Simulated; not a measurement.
# Mo4Se8Ga, LDA: a self-consistent calculation at fixed positions

Program: an electronic-structure code (development build), plane waves with its own PAW datasets. The cell is a known structure type with other elements put in, at an estimated volume. It was generated, and needn't be a real material.

## Input

Lengths are in Å, energies in eV and positions fractional. Keys for the starting density, mixing and convergence are left out.

```yaml
crystal:
  lattice:
    - [0.0, 5.068396, 5.068396]
    - [5.068396, 0.0, 5.068396]
    - [5.068396, 5.068396, 0.0]
  atoms:
    - { symbol: Mo, position: [0.3974, 0.3974, 0.3974] }
    - { symbol: Mo, position: [0.8078, 0.3974, 0.3974] }
    - { symbol: Mo, position: [0.3974, 0.3974, 0.8078] }
    - { symbol: Mo, position: [0.3974, 0.8078, 0.3974] }
    - { symbol: Se, position: [0.6343, 0.6343, 0.6343] }
    - { symbol: Se, position: [0.0971, 0.6343, 0.6343] }
    - { symbol: Se, position: [0.6343, 0.6343, 0.0971] }
    - { symbol: Se, position: [0.6343, 0.0971, 0.6343] }
    - { symbol: Se, position: [0.135, 0.135, 0.135] }
    - { symbol: Se, position: [0.595, 0.135, 0.135] }
    - { symbol: Se, position: [0.135, 0.135, 0.595] }
    - { symbol: Se, position: [0.135, 0.595, 0.135] }
    - { symbol: Ga, position: [0.0, 0.0, 0.0] }
kpoints:
  mp_grid: { grid: [3, 3, 3], shift: [0.0, 0.0, 0.0] }
magnetization:
  spin_polarized: false
scf:
  occupations: { method: fermi_dirac, width: 0.1264 }
  lower_state_search: "off"
hamiltonian:
  pseudopotentials: { kind: paw }
  xc: lda
basis:
  ecutwfc: 420
```

## Result

- Free energy: -66152.7105 eV per cell, -5088.6700 eV per atom (its zero depends on the PAW datasets)
- Energy extrapolated to zero smearing: -66152.5574 eV per cell
- Valence electrons: 197
- k-points at the start of the run: 4
- Spin: not polarised

Electrons near each atom are the smooth valence density's integral over a sphere (radii in Å: Mo 1.40, Se 1.40, Ga 1.40). The spheres may overlap, only waves up to 11 Å⁻¹ are summed, and the values aren't ionic charges.

| Atom | Electrons |
|---|---|
| Mo 1 | 12.88 |
| Mo 2 | 12.88 |
| Mo 3 | 12.88 |
| Mo 4 | 12.88 |
| Se 5 | 15.29 |
| Se 6 | 15.29 |
| Se 7 | 15.29 |
| Se 8 | 15.29 |
| Se 9 | 15.15 |
| Se 10 | 15.15 |
| Se 11 | 15.15 |
| Se 12 | 15.15 |
| Ga 13 | 12.32 |

Long-wave Fourier components of the smooth valence density, as its integral over the cell times exp(-iG·r), in electrons:

| h k l | d, Å | Re | Im |
|---|---|---|---|
| 0 1 0 | 5.853 | -12.8 | -10.4 |
| 1 0 0 | 5.853 | -12.8 | -10.4 |
| 1 1 1 | 5.853 | -12.8 | 10.4 |
| 0 0 1 | 5.853 | -12.8 | -10.4 |
| 0 1 1 | 5.068 | 10.3 | 0.00 |
| 1 0 1 | 5.068 | 10.3 | 0.00 |
| 1 1 0 | 5.068 | 10.3 | 0.00 |
| 1 -1 0 | 3.584 | 14.0 | 0.00 |
| 0 1 -1 | 3.584 | 14.0 | 0.00 |
| 1 0 -1 | 3.584 | 14.0 | 0.00 |
| 1 2 1 | 3.584 | 14.0 | 0.00 |
| 2 1 1 | 3.584 | 14.0 | 0.00 |
| 1 1 2 | 3.584 | 14.0 | 0.00 |
| 0 2 1 | 3.056 | 16.2 | -10.5 |

This state isn't known to be the ground state.
